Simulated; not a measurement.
# Te2Cu3O6Br2, r2SCAN: a self-consistent calculation at fixed positions

Program: an electronic-structure code (development build), plane waves with its own PAW datasets. The cell is strained, with displaced atoms. It was generated, and needn't be a real material.

## Input

Lengths are in Å, energies in eV and positions fractional. Keys for the starting density, mixing and convergence are left out.

```yaml
crystal:
  lattice:
    - [-8.109837, 0.115555, -0.003715]
    - [-1.330994, -3.170316, 4.464261]
    - [-1.419467, 3.123535, 4.403525]
  atoms:
    - { symbol: Te, position: [0.769069, 0.648447, 0.698989] }
    - { symbol: Te, position: [0.234561, 0.32627, 0.342391] }
    - { symbol: Cu, position: [0.637194, 0.068462, 0.073774] }
    - { symbol: Cu, position: [0.378664, 0.848828, 0.908304] }
    - { symbol: O, position: [0.643111, 0.403439, 0.805424] }
    - { symbol: O, position: [0.344575, 0.230619, 0.580705] }
    - { symbol: O, position: [0.379396, 0.607061, 0.1907] }
    - { symbol: O, position: [0.633881, 0.77134, 0.392065] }
    - { symbol: Cu, position: [0.512872, 0.468085, 0.469229] }
    - { symbol: O, position: [0.385883, 0.164511, 0.126116] }
    - { symbol: O, position: [0.621276, 0.840116, 0.862935] }
    - { symbol: Br, position: [0.859139, 0.238385, 0.173776] }
    - { symbol: Br, position: [0.113741, 0.824083, 0.810424] }
kpoints:
  mp_grid: { grid: [3, 4, 4], shift: [0.0, 0.0, 0.0] }
magnetization:
  spin_polarized: false
scf:
  occupations: { method: tetrahedron }
  lower_state_search: "off"
hamiltonian:
  pseudopotentials: { kind: paw }
  xc: r2scan
basis:
  ecutwfc: 500
```

## Result

- Free energy: -42871.6613 eV per cell, -3297.8201 eV per atom (its zero depends on the PAW datasets)
- Valence electrons: 139
- k-points at the start of the run: 26
- Spin: not polarised

Electrons near each atom are the smooth valence density's integral over a sphere (radii in Å: Te 1.40, Cu 1.40, O 0.95, Br 1.40). The spheres may overlap, only waves up to 11 Å⁻¹ are summed, and the values aren't ionic charges.

| Atom | Electrons |
|---|---|
| Te 1 | 15.19 |
| Te 2 | 15.37 |
| Cu 3 | 18.92 |
| Cu 4 | 19.35 |
| O 5 | 5.89 |
| O 6 | 5.99 |
| O 7 | 5.86 |
| O 8 | 5.65 |
| Cu 9 | 18.63 |
| O 10 | 5.78 |
| O 11 | 5.92 |
| Br 12 | 6.11 |
| Br 13 | 6.11 |

Long-wave Fourier components of the smooth valence density, as its integral over the cell times exp(-iG·r), in electrons:

| h k l | d, Å | Re | Im |
|---|---|---|---|
| 1 0 0 | 7.744 | -54.6 | 3.61 |
| 0 1 0 | 5.178 | -3.64 | 1.92 |
| 0 0 1 | 5.085 | 8.44 | -0.54 |
| 1 0 1 | 4.694 | -15.4 | 8.31 |
| 1 1 0 | 4.628 | -8.05 | -2.19 |
| 1 1 1 | 4.459 | 21.3 | -2.12 |
| 0 1 1 | 4.434 | 11.3 | 11.7 |
| 1 -1 0 | 4.041 | 8.76 | 2.86 |
| 1 0 -1 | 3.913 | 5.86 | 0.55 |
| 2 0 0 | 3.872 | -10.1 | -2.17 |
| 2 1 1 | 3.470 | -3.89 | -4.37 |
| 1 -1 -1 | 3.434 | -74.7 | 14.8 |
| 2 0 1 | 3.421 | -7.88 | -1.02 |
| 2 1 0 | 3.344 | -9.76 | -2.11 |

This state isn't known to be the ground state.
